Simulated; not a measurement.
# Rh3Zr3As3, PBE0: a self-consistent calculation at fixed positions

Program: an electronic-structure code (development build), plane waves with its own PAW datasets. The cell is a known structure type with other elements put in, at an estimated volume. It was generated, and needn't be a real material.

## Input

Lengths are in Å, energies in eV and positions fractional. Keys for the starting density, mixing and convergence are left out.

```yaml
crystal:
  lattice:
    - [6.706182, 0.0, 0.0]
    - [-3.353091, 5.807728, 0.0]
    - [0.0, 0.0, 3.905637]
  atoms:
    - { symbol: Rh, position: [0.261, 0.0, 0.0] }
    - { symbol: Rh, position: [0.739, 0.739, 0.0] }
    - { symbol: Rh, position: [0.0, 0.261, 0.0] }
    - { symbol: Zr, position: [0.588, 0.0, 0.5] }
    - { symbol: Zr, position: [0.412, 0.412, 0.5] }
    - { symbol: Zr, position: [0.0, 0.588, 0.5] }
    - { symbol: As, position: [0.0, 0.0, 0.5] }
    - { symbol: As, position: [0.3333, 0.6667, 0.0] }
    - { symbol: As, position: [0.6667, 0.3333, 0.0] }
kpoints:
  mp_grid: { grid: [2, 2, 3], shift: [0, 0, 0] }
magnetization:
  spin_polarized: false
scf:
  occupations: { method: fermi_dirac }
hamiltonian:
  pseudopotentials: { kind: paw }
  xc: pbe0
basis:
  ecutwfc: 420
```

## Result

The hybrid ran on the mesh above. Its free energy and density were then corrected to a 3×3×5 mesh, by adding the change that a PBE run showed between the two meshes.

- Free energy: -46352.4326 eV per cell, -5150.2703 eV per atom (its zero depends on the PAW datasets)
- Valence electrons: 132
- k-points at the start of the run: 6
- Spin: not polarised

Electrons near each atom are the smooth valence density's integral over a sphere (radii in Å: Rh 1.40, Zr 1.40, As 1.40). The spheres may overlap, only waves up to 11 Å⁻¹ are summed, and the values aren't ionic charges.

| Atom | Electrons |
|---|---|
| Rh 1 | 16.48 |
| Rh 2 | 16.48 |
| Rh 3 | 16.48 |
| Zr 4 | 9.96 |
| Zr 5 | 9.96 |
| Zr 6 | 9.96 |
| As 7 | 14.42 |
| As 8 | 14.55 |
| As 9 | 14.55 |

Long-wave Fourier components of the smooth valence density, as the integral over the cell of the density times exp(-iG·r), in electrons:

| h k l | d, Å | Re | Im |
|---|---|---|---|
| 0 1 0 | 5.808 | 6.11 | 0.00 |
| 1 0 0 | 5.808 | 6.11 | 0.00 |
| 1 -1 0 | 5.808 | 6.10 | 0.00 |
| 0 0 1 | 3.906 | 27.4 | 0.00 |
| 1 1 0 | 3.353 | 10.7 | -12.2 |
| 1 -2 0 | 3.353 | 10.7 | -12.2 |
| 2 -1 0 | 3.353 | 10.7 | 12.2 |
| 1 0 1 | 3.241 | -6.79 | 0.00 |
| 1 0 -1 | 3.241 | -6.79 | 0.00 |
| 0 1 1 | 3.241 | -6.79 | 0.00 |
| 0 1 -1 | 3.241 | -6.79 | 0.00 |
| 1 -1 1 | 3.241 | -6.80 | 0.00 |
| 1 -1 -1 | 3.241 | -6.80 | 0.00 |
| 0 2 0 | 2.904 | 0.29 | 0.00 |

This state isn't known to be the ground state.
